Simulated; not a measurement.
# Cl6Rb2I2, r2SCAN with spin-orbit coupling: a self-consistent calculation at fixed positions

Program: an electronic-structure code (development build), plane waves with its own PAW datasets. The cell is a known structure type with other elements put in, at an estimated volume. It was generated, and needn't be a real material.

## Input

Lengths are in Å, energies in eV and positions fractional. Keys for the starting density, mixing and convergence are left out.

```yaml
crystal:
  lattice:
    - [0.0, 7.571544, 0.0]
    - [7.571544, 0.0, 0.0]
    - [3.785772, 3.785772, -5.673705]
  atoms:
    - { symbol: Cl, position: [0.2164, 0.2164, 0.0] }
    - { symbol: Cl, position: [0.2164, 0.7836, 0.0] }
    - { symbol: Cl, position: [0.7836, 0.7836, 0.0] }
    - { symbol: Cl, position: [0.7836, 0.2164, 0.0] }
    - { symbol: Rb, position: [0.75, 0.25, 0.5] }
    - { symbol: Rb, position: [0.25, 0.75, 0.5] }
    - { symbol: I, position: [0.5, 0.5, 0.0] }
    - { symbol: I, position: [0.0, 0.0, 0.0] }
    - { symbol: Cl, position: [0.2904, 0.2904, 0.4192] }
    - { symbol: Cl, position: [0.7096, 0.7096, 0.5808] }
kpoints:
  mp_grid: { grid: [3, 3, 3], shift: [0.0, 0.0, 0.0] }
magnetization:
  noncollinear: true
  spin_orbit: true
scf:
  occupations: { method: fermi_dirac }
hamiltonian:
  pseudopotentials: { kind: paw_fr }
  xc: r2scan
basis:
  ecutwfc: 500
```

## Result

- Free energy: -28086.9144 eV per cell, -2808.6914 eV per atom (its zero depends on the PAW datasets)
- Energy extrapolated to zero smearing: -28086.9144 eV per cell
- Valence electrons: 94
- k-points at the start of the run: 6
- Spin: spinor wavefunctions, with every site's spin moment under 0.01 μB

Electrons near each atom are the smooth valence density's integral over a sphere (radii in Å: Cl 1.28, Rb 1.40, I 1.40). The spheres may overlap, only waves up to 11 Å⁻¹ are summed, and the values aren't ionic charges.

| Atom | Electrons |
|---|---|
| Cl 1 | 6.33 |
| Cl 2 | 6.33 |
| Cl 3 | 6.33 |
| Cl 4 | 6.33 |
| Rb 5 | 7.42 |
| Rb 6 | 7.42 |
| I 7 | 15.22 |
| I 8 | 15.39 |
| Cl 9 | 6.28 |
| Cl 10 | 6.28 |

Long-wave Fourier components of the smooth valence density, as its integral over the cell times exp(-iG·r), in electrons:

| h k l | d, Å | Re | Im |
|---|---|---|---|
| 0 1 0 | 6.298 | 1.87 | 0.00 |
| 0 1 1 | 6.298 | 1.87 | 0.00 |
| 1 0 0 | 6.298 | 1.87 | 0.00 |
| 1 0 1 | 6.298 | 1.87 | 0.00 |
| 0 0 1 | 5.674 | 28.0 | 0.00 |
| 1 1 1 | 5.354 | 27.1 | 0.00 |
| 1 -1 0 | 5.354 | 27.1 | 0.00 |
| 1 1 0 | 3.894 | 27.5 | 0.00 |
| 1 1 2 | 3.894 | 27.5 | 0.00 |
| 1 -1 1 | 3.894 | 27.5 | 0.00 |
| 1 -1 -1 | 3.894 | 27.5 | 0.00 |
| 0 2 1 | 3.786 | 26.7 | 0.00 |
| 2 0 1 | 3.786 | 26.7 | 0.00 |
| 0 1 2 | 3.384 | 8.77 | 0.00 |

This state isn't known to be the ground state.
